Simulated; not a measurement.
# Sm3In, r2SCAN: a self-consistent calculation at fixed positions

Program: an electronic-structure code (development build), plane waves with its own PAW datasets. The cell is strained, with displaced atoms. It was generated, and needn't be a real material.

## Input

Lengths are in Å, energies in eV and positions fractional. Keys for the starting density, mixing and convergence are left out.

```yaml
crystal:
  lattice:
    - [4.838689, 0.031748, 0.005758]
    - [0.031748, 5.08831, -0.034236]
    - [0.005758, -0.034236, 4.655152]
  atoms:
    - { symbol: Sm, position: [0.99471, 0.445274, 0.479202] }
    - { symbol: Sm, position: [0.436338, 0.980655, 0.480536] }
    - { symbol: Sm, position: [0.497671, 0.483426, 0.977198] }
    - { symbol: In, position: [0.02873, 0.963881, 0.995404] }
kpoints:
  mp_grid: { grid: [4, 4, 4], shift: [0.0, 0.5, 0.5] }
magnetization:
  spin_polarized: false
scf:
  occupations: { method: fermi_dirac, width: 0.0162 }
hamiltonian:
  pseudopotentials: { kind: paw }
  xc: r2scan
basis:
  ecutwfc: 500
```

## Result

- Free energy: -30371.9096 eV per cell, -7592.9774 eV per atom (its zero depends on the PAW datasets)
- Energy extrapolated to zero smearing: -30371.9039 eV per cell
- Valence electrons: 61
- k-points at the start of the run: 32
- Spin: not polarised

Electrons near each atom are the smooth valence density's integral over a sphere (radii in Å: Sm 1.40, In 1.40). The spheres may overlap, only waves up to 11 Å⁻¹ are summed, and the values aren't ionic charges.

| Atom | Electrons |
|---|---|
| Sm 1 | 13.79 |
| Sm 2 | 13.81 |
| Sm 3 | 13.78 |
| In 4 | 11.61 |

Long-wave Fourier components of the smooth valence density, as its integral over the cell times exp(-iG·r), in electrons:

| h k l | d, Å | Re | Im |
|---|---|---|---|
| 0 1 0 | 5.088 | -1.44 | -1.61 |
| 1 0 0 | 4.838 | -1.03 | -6.43 |
| 0 0 1 | 4.655 | -1.72 | -1.03 |
| 1 1 0 | 3.529 | 0.71 | -7.01 |
| 1 -1 0 | 3.484 | -1.08 | -3.99 |
| 0 1 -1 | 3.459 | -1.58 | 4.15 |
| 0 1 1 | 3.410 | -1.93 | 1.87 |
| 1 0 1 | 3.359 | -2.28 | 0.44 |
| 1 0 -1 | 3.350 | -1.57 | 3.02 |
| 1 1 -1 | 2.823 | 30.6 | 5.05 |
| 1 -1 1 | 2.805 | 29.9 | -0.48 |
| 1 1 1 | 2.801 | 28.3 | 11.4 |
| 1 -1 -1 | 2.774 | 29.2 | -6.95 |
| 0 2 0 | 2.544 | 25.6 | 10.7 |

This state isn't known to be the ground state.
